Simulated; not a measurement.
# Cs2Ni2Br6, PBE: a self-consistent calculation at fixed positions

Program: an electronic-structure code (development build), plane waves with its own PAW datasets. The cell is disordered. It was generated, and needn't be a real material.

## Input

Lengths are in Å, energies in eV and positions fractional. Keys for the starting density, mixing and convergence are left out.

```yaml
crystal:
  lattice:
    - [8.396501, 0.675709, -0.162645]
    - [-0.747074, 7.144761, -1.225478]
    - [-0.582362, 0.836277, 5.478749]
  atoms:
    - { symbol: Cs, position: [0.489144, 0.161952, 0.122677] }
    - { symbol: Cs, position: [0.460537, 0.625027, 0.630662] }
    - { symbol: Ni, position: [0.928919, 0.752423, 0.824023] }
    - { symbol: Ni, position: [0.052003, 0.092336, 0.034818] }
    - { symbol: Br, position: [0.116912, 0.443492, 0.883142] }
    - { symbol: Br, position: [0.715371, 0.740825, 0.177304] }
    - { symbol: Br, position: [0.214259, 0.02646, 0.546672] }
    - { symbol: Br, position: [0.904916, 0.304205, 0.502902] }
    - { symbol: Br, position: [0.721037, 0.020261, 0.658009] }
    - { symbol: Br, position: [0.226487, 0.771174, 0.099288] }
kpoints:
  mp_grid: { grid: [2, 3, 3], shift: [0.5, 0.5, 0.5] }
magnetization:
  spin_polarized: false
scf:
  occupations: { method: fermi_dirac }
  lower_state_search: "off"
hamiltonian:
  pseudopotentials: { kind: paw }
  xc: pbe
basis:
  ecutwfc: 420
```

## Result

- Free energy: -39722.4225 eV per cell, -3972.2423 eV per atom (its zero depends on the PAW datasets)
- Energy extrapolated to zero smearing: -39722.1559 eV per cell
- Valence electrons: 96
- k-points at the start of the run: 9
- Spin: not polarised

Electrons near each atom are the smooth valence density's integral over a sphere (radii in Å: Cs 1.40, Ni 1.38, Br 1.40). The spheres may overlap, only waves up to 11 Å⁻¹ are summed, and the values aren't ionic charges.

| Atom | Electrons |
|---|---|
| Cs 1 | 6.70 |
| Cs 2 | 6.69 |
| Ni 3 | 16.89 |
| Ni 4 | 16.84 |
| Br 5 | 5.99 |
| Br 6 | 6.01 |
| Br 7 | 6.00 |
| Br 8 | 5.95 |
| Br 9 | 6.01 |
| Br 10 | 6.00 |

Long-wave Fourier components of the smooth valence density, as the integral over the cell of the density times exp(-iG·r), in electrons:

| h k l | d, Å | Re | Im |
|---|---|---|---|
| 1 0 0 | 8.371 | 26.7 | -1.08 |
| 0 1 0 | 7.286 | 18.0 | 9.22 |
| 1 -1 0 | 5.554 | 17.1 | -3.18 |
| 0 0 1 | 5.538 | 20.6 | 12.9 |
| 1 1 0 | 5.439 | 1.35 | -1.00 |
| 1 0 -1 | 4.875 | 24.3 | -18.3 |
| 0 1 -1 | 4.430 | 21.6 | 8.06 |
| 1 0 1 | 4.399 | 13.2 | 5.71 |
| 0 1 1 | 4.388 | -3.64 | -1.74 |
| 2 0 0 | 4.186 | 16.2 | -1.39 |
| 1 -1 -1 | 4.059 | 11.8 | -9.64 |
| 1 1 -1 | 4.045 | 13.8 | 9.85 |
| 1 -1 1 | 3.798 | 16.3 | -3.86 |
| 1 1 1 | 3.735 | -15.0 | 0.43 |

This state isn't known to be the ground state. Spin polarisation was switched off, and a magnetic state may lie much lower.
